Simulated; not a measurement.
# Pb3NPt4, PBE: a self-consistent calculation at fixed positions

Program: an electronic-structure code (development build), plane waves with its own PAW datasets. The cell is a crystal's, with a point defect. It was generated, and needn't be a real material.

## Input

Lengths are in Å, energies in eV and positions fractional. Keys for the starting density, mixing and convergence are left out.

```yaml
crystal:
  lattice:
    - [6.144691, 3.501952, 0.018767]
    - [-2.002454, 3.422664, -0.039906]
    - [0.037669, -0.03742, 5.13263]
  atoms:
    - { symbol: Pb, position: [0.987947, 0.966492, 0.026084] }
    - { symbol: Pb, position: [0.513125, 0.519003, 0.050973] }
    - { symbol: Pb, position: [8.7e-05, 0.031367, 0.519903] }
    - { symbol: "N", position: [0.500675, 0.512881, 0.505698] }
    - { symbol: Pt, position: [0.173441, 0.487733, 0.272459] }
    - { symbol: Pt, position: [0.632354, 0.048331, 0.262977] }
    - { symbol: Pt, position: [0.365382, 0.043465, 0.740741] }
    - { symbol: Pt, position: [0.81742, 0.490458, 0.783257] }
kpoints:
  mp_grid: { grid: [3, 5, 4], shift: [0.5, 0.0, 0.5] }
magnetization:
  spin_polarized: false
scf:
  occupations: { method: fermi_dirac }
  lower_state_search: "off"
hamiltonian:
  pseudopotentials: { kind: paw }
  xc: pbe
total_charge: -1
basis:
  ecutwfc: 420
```

## Result

- Free energy: -86167.6899 eV per cell, -10770.9612 eV per atom (its zero depends on the PAW datasets)
- Energy extrapolated to zero smearing: -86167.6103 eV per cell
- Valence electrons: 120
- k-points at the start of the run: 30
- Spin: not polarised

Electrons near each atom are the smooth valence density's integral over a sphere (radii in Å: Pb 1.40, N 1.02, Pt 1.40). The spheres may overlap, only waves up to 11 Å⁻¹ are summed, and the values aren't ionic charges.

| Atom | Electrons |
|---|---|
| Pb 1 | 12.61 |
| Pb 2 | 12.72 |
| Pb 3 | 12.62 |
| N 4 | 4.52 |
| Pt 5 | 17.25 |
| Pt 6 | 17.33 |
| Pt 7 | 16.96 |
| Pt 8 | 17.30 |

Long-wave Fourier components of the smooth valence density, as its integral over the cell times exp(-iG·r), in electrons:

| h k l | d, Å | Re | Im |
|---|---|---|---|
| 1 0 0 | 7.072 | 0.02 | 2.19 |
| 0 0 1 | 5.132 | 4.94 | -3.84 |
| 1 0 1 | 4.164 | -7.26 | 7.46 |
| 1 0 -1 | 4.143 | -0.21 | 3.66 |
| 0 1 0 | 3.965 | 4.10 | -7.85 |
| 2 0 0 | 3.536 | 11.6 | -1.09 |
| 1 -1 0 | 3.475 | 2.55 | -3.29 |
| 1 1 0 | 3.442 | 2.16 | 2.09 |
| 0 1 -1 | 3.168 | -6.49 | 1.90 |
| 0 1 1 | 3.107 | -5.96 | 6.26 |
| 2 0 1 | 2.919 | -34.8 | -0.48 |
| 2 0 -1 | 2.905 | 40.5 | 6.67 |
| 1 -1 1 | 2.905 | 37.4 | -4.15 |
| 1 1 -1 | 2.878 | -29.5 | 3.48 |

This state isn't known to be the ground state.
